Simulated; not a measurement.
# I2H2O2, a composed functional: a self-consistent calculation at fixed positions

Program: an electronic-structure code (development build), plane waves with its own PAW datasets. The cell is a known structure type with other elements put in, at an estimated volume, with no exact symmetry. It was generated, and needn't be a real material.

## Input

Lengths are in Å, energies in eV and positions fractional. Keys for the starting density, mixing and convergence are left out.

```yaml
crystal:
  lattice:
    - [3.70598194, 0.00917874, 0.03132496]
    - [0.00917874, 3.68781548, -0.03972136]
    - [0.07188149, -0.0911483, 8.48925752]
  atoms:
    - { symbol: I, position: [0.212097, 0.206374, 0.63554] }
    - { symbol: I, position: [0.757192, 0.725123, 0.33373] }
    - { symbol: H, position: [0.259718, 0.287132, 0.237278] }
    - { symbol: H, position: [0.796109, 0.735236, 0.782907] }
    - { symbol: O, position: [0.792333, 0.267787, 0.973087] }
    - { symbol: O, position: [0.283295, 0.733027, 0.007696] }
kpoints:
  mp_grid: { grid: [5, 5, 2], shift: [0.5, 0.5, 0.0] }
magnetization:
  spin_polarized: false
scf:
  occupations: { method: fermi_dirac, width: 0.017 }
  lower_state_search: "off"
hamiltonian:
  pseudopotentials: { kind: paw }
  xc: { exchange: slater, correlation: pbe }
basis:
  ecutwfc: 420
```

## Result

- Free energy: -15699.8752 eV per cell, -2616.6459 eV per atom (its zero depends on the PAW datasets)
- Energy extrapolated to zero smearing: -15699.8690 eV per cell
- Valence electrons: 48
- k-points at the start of the run: 26
- Spin: not polarised

Electrons near each atom are the smooth valence density's integral over a sphere (radii in Å: I 1.40, H 0.66, O 0.95). The spheres may overlap, only waves up to 11 Å⁻¹ are summed, and the values aren't ionic charges.

| Atom | Electrons |
|---|---|
| I 1 | 14.80 |
| I 2 | 14.80 |
| H 3 | 0.32 |
| H 4 | 0.29 |
| O 5 | 5.03 |
| O 6 | 5.03 |

Long-wave Fourier components of the smooth valence density, as its integral over the cell times exp(-iG·r), in electrons:

| h k l | d, Å | Re | Im |
|---|---|---|---|
| 0 0 1 | 8.487 | -6.41 | -1.08 |
| 0 0 2 | 4.243 | 0.76 | -0.21 |
| 1 0 0 | 3.705 | 3.69 | 0.20 |
| 0 1 0 | 3.687 | 0.10 | 0.27 |
| 1 0 1 | 3.417 | 14.0 | 3.43 |
| 0 1 -1 | 3.409 | -19.5 | -2.13 |
| 1 0 -1 | 3.375 | -17.3 | -0.50 |
| 0 1 1 | 3.355 | 15.2 | 5.37 |
| 0 0 3 | 2.829 | 24.6 | 6.65 |
| 1 0 2 | 2.815 | -19.6 | -5.04 |
| 0 1 -2 | 2.813 | 15.3 | 0.77 |
| 1 0 -2 | 2.768 | 18.5 | -2.23 |
| 0 1 2 | 2.754 | -15.6 | -6.99 |
| 1 1 0 | 2.621 | -9.79 | -6.88 |

This state isn't known to be the ground state.
